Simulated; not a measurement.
# Rh3LaB, LDA with spin-orbit coupling: a self-consistent calculation at fixed positions

Program: an electronic-structure code (development build), plane waves with its own PAW datasets. The cell matches entry 1511211 of the Crystallography Open Database, at 0.966 times its volume per atom.

## Input

Lengths are in Å, energies in eV and positions fractional. Keys for the starting density, mixing and convergence are left out.

```yaml
crystal:
  lattice:
    - [4.19284218, 0.0, 0.0]
    - [0.0, 4.19284218, 0.0]
    - [0.0, 0.0, 4.19284218]
  atoms:
    - { symbol: Rh, position: [0.0, 0.5, 0.5], spin: 1, spin_axis: [1.0, 0.0, 0.0] }
    - { symbol: Rh, position: [0.5, 0.0, 0.5], spin: 1, spin_axis: [1.0, 0.0, 0.0] }
    - { symbol: Rh, position: [0.5, 0.5, 0.0], spin: 1, spin_axis: [1.0, 0.0, 0.0] }
    - { symbol: La, position: [0.0, 0.0, 0.0] }
    - { symbol: B, position: [0.5, 0.5, 0.5] }
kpoints:
  mp_grid: { grid: [4, 4, 4], shift: [0.5, 0.5, 0.5] }
magnetization:
  noncollinear: true
  spin_orbit: true
scf:
  occupations: { method: gaussian, width: 0.0305 }
hamiltonian:
  pseudopotentials: { kind: paw_fr }
  xc: lda
basis:
  ecutwfc: 420
```

## Result

- Free energy: -25075.6160 eV per cell, -5015.1232 eV per atom (its zero depends on the PAW datasets)
- Energy extrapolated to zero smearing: -25075.6145 eV per cell
- Valence electrons: 65
- k-points at the start of the run: 6
- Spin: spinor wavefunctions
- Total spin moment of the cell: about (-0.2, 0.0, 0.0) μB

Electrons near each atom are the smooth valence density's integral over a sphere (radii in Å: Rh 1.40, La 1.40, B 1.15). The spheres may overlap, only waves up to 11 Å⁻¹ are summed, and the values aren't ionic charges. The spin moments are the program's own, under a smooth weight round each atom that overlaps its neighbours', so an atom can show some of a neighbour's spin and they needn't add up to the total.

| Atom | Electrons | Spin moment (x, y, z), μB |
|---|---|---|
| Rh 1 | 16.53 | -0.08, 0.00, 0.00 |
| Rh 2 | 16.53 | -0.08, 0.00, 0.00 |
| Rh 3 | 16.53 | -0.08, 0.00, 0.00 |
| La 4 | 8.46 | 0.01, 0.00, 0.00 |
| B 5 | 3.41 | -0.01, 0.00, 0.00 |

Long-wave Fourier components of the smooth valence density, as its integral over the cell times exp(-iG·r), in electrons:

| h k l | d, Å | Re | Im |
|---|---|---|---|
| 0 0 1 | 4.193 | -8.88 | 0.00 |
| 0 1 0 | 4.193 | -8.88 | 0.00 |
| 1 0 0 | 4.193 | -8.88 | 0.00 |
| 0 1 1 | 2.965 | -5.36 | 0.00 |
| 0 1 -1 | 2.965 | -5.36 | 0.00 |
| 1 0 1 | 2.965 | -5.36 | 0.00 |
| 1 0 -1 | 2.965 | -5.36 | 0.00 |
| 1 1 0 | 2.965 | -5.36 | 0.00 |
| 1 -1 0 | 2.965 | -5.36 | 0.00 |
| 1 1 1 | 2.421 | 27.5 | 0.00 |
| 1 1 -1 | 2.421 | 27.5 | 0.00 |
| 1 -1 1 | 2.421 | 27.5 | 0.00 |
| 1 -1 -1 | 2.421 | 27.5 | 0.00 |
| 0 0 2 | 2.096 | 23.6 | 0.00 |

This state isn't known to be the ground state.
